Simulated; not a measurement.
# Al2LaYb2, HSE06: a self-consistent calculation at fixed positions

Program: an electronic-structure code (development build), plane waves with its own PAW datasets. The cell is a known structure type with other elements put in, at an estimated volume. It was generated, and needn't be a real material.

## Input

Lengths are in Å, energies in eV and positions fractional. Keys for the starting density, mixing and convergence are left out.

```yaml
crystal:
  lattice:
    - [0.0, 4.621378, 0.0]
    - [4.621378, 0.0, 0.0]
    - [2.310689, 2.310689, -5.930158]
  atoms:
    - { symbol: Al, position: [0.75, 0.25, 0.5] }
    - { symbol: Al, position: [0.25, 0.75, 0.5] }
    - { symbol: La, position: [0.0, 0.0, 0.0] }
    - { symbol: Yb, position: [0.378, 0.378, 0.244] }
    - { symbol: Yb, position: [0.622, 0.622, 0.756] }
kpoints:
  mp_grid: { grid: [3, 3, 2], shift: [0, 0, 0] }
magnetization:
  spin_polarized: false
scf:
  occupations: { method: gaussian, width: 0.0323 }
hamiltonian:
  pseudopotentials: { kind: paw }
  xc: hse06
basis:
  ecutwfc: 420
```

## Result

The hybrid ran on the mesh above. Its free energy and density were then corrected to a 4×4×3 mesh, by adding the change that a PBE run showed between the two meshes.

- Free energy: -34916.2758 eV per cell, -6983.2552 eV per atom (its zero depends on the PAW datasets)
- Valence electrons: 65
- k-points at the start of the run: 8
- Spin: not polarised

Electrons near each atom are the smooth valence density's integral over a sphere (radii in Å: Al 1.40, La 1.40, Yb 1.40). The spheres may overlap, only waves up to 11 Å⁻¹ are summed, and the values aren't ionic charges.

| Atom | Electrons |
|---|---|
| Al 1 | 2.10 |
| Al 2 | 2.10 |
| La 3 | 8.14 |
| Yb 4 | 22.34 |
| Yb 5 | 22.34 |

Long-wave Fourier components of the smooth valence density, as its integral over the cell times exp(-iG·r), in electrons:

| h k l | d, Å | Re | Im |
|---|---|---|---|
| 0 0 1 | 5.930 | 5.60 | 0.00 |
| 0 1 0 | 4.306 | -21.7 | 0.00 |
| 0 1 1 | 4.306 | -21.7 | 0.00 |
| 1 0 0 | 4.306 | -21.7 | 0.00 |
| 1 0 1 | 4.306 | -21.7 | 0.00 |
| 1 1 1 | 3.268 | 37.6 | 0.00 |
| 1 -1 0 | 3.268 | 37.6 | 0.00 |
| 0 1 2 | 3.004 | 25.8 | 0.00 |
| 0 1 -1 | 3.004 | 25.8 | 0.00 |
| 1 0 2 | 3.004 | 25.8 | 0.00 |
| 1 0 -1 | 3.004 | 25.8 | 0.00 |
| 0 0 2 | 2.965 | -28.1 | 0.00 |
| 1 1 0 | 2.862 | 5.49 | 0.00 |
| 1 1 2 | 2.862 | 5.47 | 0.00 |

This state isn't known to be the ground state.
